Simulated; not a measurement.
# Mn2Bi2, PBE: a self-consistent calculation at fixed positions

Program: an electronic-structure code (development build), plane waves with its own PAW datasets. The cell is strained, with displaced atoms. It was generated, and needn't be a real material.

## Input

Lengths are in Å, energies in eV and positions fractional. Keys for the starting density, mixing and convergence are left out.

```yaml
crystal:
  lattice:
    - [4.314846, -0.037728, 0.007859]
    - [-2.190096, 3.687359, 0.024749]
    - [0.011186, 0.047132, 6.125699]
  atoms:
    - { symbol: Mn, position: [0.016454, 0.986407, 0.999371], spin: 4.5, spin_axis: [1.0, 0.0, 0.0] }
    - { symbol: Mn, position: [0.03766, 0.00224, 0.492195], spin: 4.5, spin_axis: [1.0, 0.0, 0.0] }
    - { symbol: Bi, position: [0.326667, 0.632841, 0.248772] }
    - { symbol: Bi, position: [0.671712, 0.346541, 0.758466] }
kpoints:
  mp_grid: { grid: [5, 5, 3], shift: [0.5, 0.5, 0.5] }
magnetization:
  noncollinear: true
  spin_orbit: false
  spin_spiral: { q: [0.0, 0.0, 0.0] }
scf:
  occupations: { method: fermi_dirac }
hamiltonian:
  pseudopotentials: { kind: paw }
  xc: pbe
basis:
  ecutwfc: 420
```

## Result

- Free energy: -32589.7786 eV per cell, -8147.4446 eV per atom (its zero depends on the PAW datasets)
- Energy extrapolated to zero smearing: -32589.7478 eV per cell
- Valence electrons: 60
- k-points at the start of the run: 38
- Spin: spinor wavefunctions

Electrons near each atom are the smooth valence density's integral over a sphere (radii in Å: Mn 1.40, Bi 1.40). The spheres may overlap, only waves up to 11 Å⁻¹ are summed, and the values aren't ionic charges. The spin moments are the program's own, under a smooth weight round each atom that overlaps its neighbours', so an atom can show some of a neighbour's spin and they needn't add up to the total. Each is in the spiral's frame at its atom.

| Atom | Electrons | Spin moment (x, y, z), μB |
|---|---|---|
| Mn 1 | 14.11 | 3.38, 0.00, 0.00 |
| Mn 2 | 14.07 | 3.43, 0.00, 0.00 |
| Bi 3 | 12.92 | -0.07, 0.00, 0.00 |
| Bi 4 | 12.91 | -0.07, 0.00, 0.00 |

Long-wave Fourier components of the smooth valence density, as the integral over the cell of the density times exp(-iG·r), in electrons:

| h k l | d, Å | Re | Im |
|---|---|---|---|
| 0 0 1 | 6.125 | 0.79 | -0.62 |
| 1 -1 0 | 3.748 | 15.0 | -4.29 |
| 1 0 0 | 3.690 | 13.7 | -3.96 |
| 0 1 0 | 3.668 | 11.2 | 0.05 |
| 1 -1 -1 | 3.204 | -15.4 | 1.41 |
| 1 -1 1 | 3.190 | 15.1 | -1.38 |
| 1 0 1 | 3.177 | -14.9 | 1.21 |
| 0 1 1 | 3.168 | 12.7 | 1.12 |
| 1 0 -1 | 3.146 | 14.8 | 2.27 |
| 0 1 -1 | 3.125 | -13.1 | 0.40 |
| 0 0 2 | 3.063 | 4.71 | 1.85 |
| 1 -1 -2 | 2.377 | 20.9 | -4.56 |
| 1 0 2 | 2.370 | 22.1 | -2.23 |
| 0 1 2 | 2.369 | 25.1 | 1.69 |

This state isn't known to be the ground state.
